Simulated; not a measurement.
# Ni2Li2Nb2, a composed functional: a self-consistent calculation at fixed positions

Program: an electronic-structure code (development build), plane waves with its own PAW datasets. The cell is a known structure type with other elements put in, at an estimated volume. It was generated, and needn't be a real material.

## Input

Lengths are in Å, energies in eV and positions fractional. Keys for the starting density, mixing and convergence are left out.

```yaml
crystal:
  lattice:
    - [3.442865, 0.0, 0.0]
    - [1.721433, -7.084843, 0.0]
    - [0.0, 0.0, -3.281678]
  atoms:
    - { symbol: Ni, position: [0.293, 0.414, 0.75] }
    - { symbol: Ni, position: [0.707, 0.586, 0.25] }
    - { symbol: Li, position: [0.46, 0.08, 0.75] }
    - { symbol: Li, position: [0.54, 0.92, 0.25] }
    - { symbol: Nb, position: [0.099, 0.802, 0.75] }
    - { symbol: Nb, position: [0.901, 0.198, 0.25] }
kpoints:
  mp_grid: { grid: [5, 3, 6], shift: [0.0, 0.5, 0.5] }
magnetization:
  spin_polarized: false
scf:
  occupations: { method: fermi_dirac, width: 0.0237 }
  lower_state_search: "off"
hamiltonian:
  pseudopotentials: { kind: paw }
  xc: { exchange: slater, correlation: lyp }
basis:
  ecutwfc: 420
```

## Result

- Free energy: -20671.2949 eV per cell, -3445.2158 eV per atom (its zero depends on the PAW datasets)
- Energy extrapolated to zero smearing: -20671.2897 eV per cell
- Valence electrons: 68
- k-points at the start of the run: 24
- Spin: not polarised

Electrons near each atom are the smooth valence density's integral over a sphere (radii in Å: Ni 1.38, Li 1.40, Nb 1.40). The spheres may overlap, only waves up to 11 Å⁻¹ are summed, and the values aren't ionic charges.

| Atom | Electrons |
|---|---|
| Ni 1 | 17.56 |
| Ni 2 | 17.56 |
| Li 3 | 3.90 |
| Li 4 | 3.90 |
| Nb 5 | 11.22 |
| Nb 6 | 11.22 |

Long-wave Fourier components of the smooth valence density, as its integral over the cell times exp(-iG·r), in electrons:

| h k l | d, Å | Re | Im |
|---|---|---|---|
| 0 1 0 | 7.085 | -17.1 | 0.00 |
| 0 2 0 | 3.542 | 3.39 | 0.00 |
| 1 1 0 | 3.345 | 0.67 | 0.00 |
| 1 0 0 | 3.345 | 0.67 | 0.00 |
| 0 1 1 | 2.978 | 3.18 | 0.00 |
| 0 1 -1 | 2.978 | -3.18 | 0.00 |
| 1 2 0 | 2.782 | 12.8 | 0.00 |
| 1 -1 0 | 2.782 | 12.8 | 0.00 |
| 0 2 1 | 2.407 | -24.4 | 0.00 |
| 0 2 -1 | 2.407 | 24.4 | 0.00 |
| 0 3 0 | 2.362 | -6.63 | 0.00 |
| 1 1 1 | 2.343 | -29.0 | 0.00 |
| 1 1 -1 | 2.343 | 29.0 | 0.00 |
| 1 0 1 | 2.343 | 29.0 | 0.00 |

This state isn't known to be the ground state.
